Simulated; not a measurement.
# VTe2, a composed functional: a self-consistent calculation at fixed positions

Program: an electronic-structure code (development build), plane waves with its own PAW datasets. The cell is a crystal's, with a point defect. It was generated, and needn't be a real material.

## Input

Lengths are in Å, energies in eV and positions fractional. Keys for the starting density, mixing and convergence are left out.

```yaml
crystal:
  lattice:
    - [-2.917046, 0.02535, 2.907541]
    - [2.937843, 0.059021, 2.928338]
    - [0.033671, 5.888279, 0.08437]
  atoms:
    - { symbol: V, position: [0.011426, 0.995255, 0.014288] }
    - { symbol: Te, position: [0.9576, 0.460631, 0.267893] }
    - { symbol: Te, position: [0.47646, 0.974208, 0.770937] }
kpoints:
  mp_grid: { grid: [5, 4, 3], shift: [0.5, 0.0, 0.0] }
magnetization:
  spin_polarized: false
scf:
  occupations: { method: fermi_dirac, width: 0.146 }
  lower_state_search: "off"
hamiltonian:
  pseudopotentials: { kind: paw }
  xc: { exchange: { rpw86: 0.75, rpbe: 0.25 }, correlation: pbe }
basis:
  ecutwfc: 420
```

## Result

- Free energy: -16971.5543 eV per cell, -5657.1848 eV per atom (its zero depends on the PAW datasets)
- Energy extrapolated to zero smearing: -16971.4265 eV per cell
- Valence electrons: 45
- k-points at the start of the run: 31
- Spin: not polarised

Electrons near each atom are the smooth valence density's integral over a sphere (radii in Å: V 1.40, Te 1.40). The spheres may overlap, only waves up to 11 Å⁻¹ are summed, and the values aren't ionic charges.

| Atom | Electrons |
|---|---|
| V 1 | 12.26 |
| Te 2 | 14.16 |
| Te 3 | 14.21 |

Long-wave Fourier components of the smooth valence density, as the integral over the cell of the density times exp(-iG·r), in electrons:

| h k l | d, Å | Re | Im |
|---|---|---|---|
| 0 0 1 | 5.886 | 11.5 | -1.05 |
| 0 1 0 | 4.147 | 10.2 | -0.70 |
| 1 0 0 | 4.118 | 9.62 | 0.61 |
| 0 1 1 | 3.436 | 7.30 | 20.3 |
| 1 0 1 | 3.394 | 10.6 | -22.1 |
| 1 0 -1 | 3.355 | 2.26 | 19.6 |
| 0 1 -1 | 3.345 | 15.4 | -18.4 |
| 0 0 2 | 2.943 | -9.77 | 2.98 |
| 1 -1 0 | 2.927 | -10.2 | -0.88 |
| 1 1 0 | 2.917 | -8.56 | -7.66 |
| 1 1 1 | 2.644 | 5.70 | -1.55 |
| 1 -1 -1 | 2.633 | 7.57 | -0.08 |
| 1 -1 1 | 2.609 | 6.91 | -1.38 |
| 1 1 -1 | 2.584 | 8.67 | 1.09 |

This state isn't known to be the ground state.
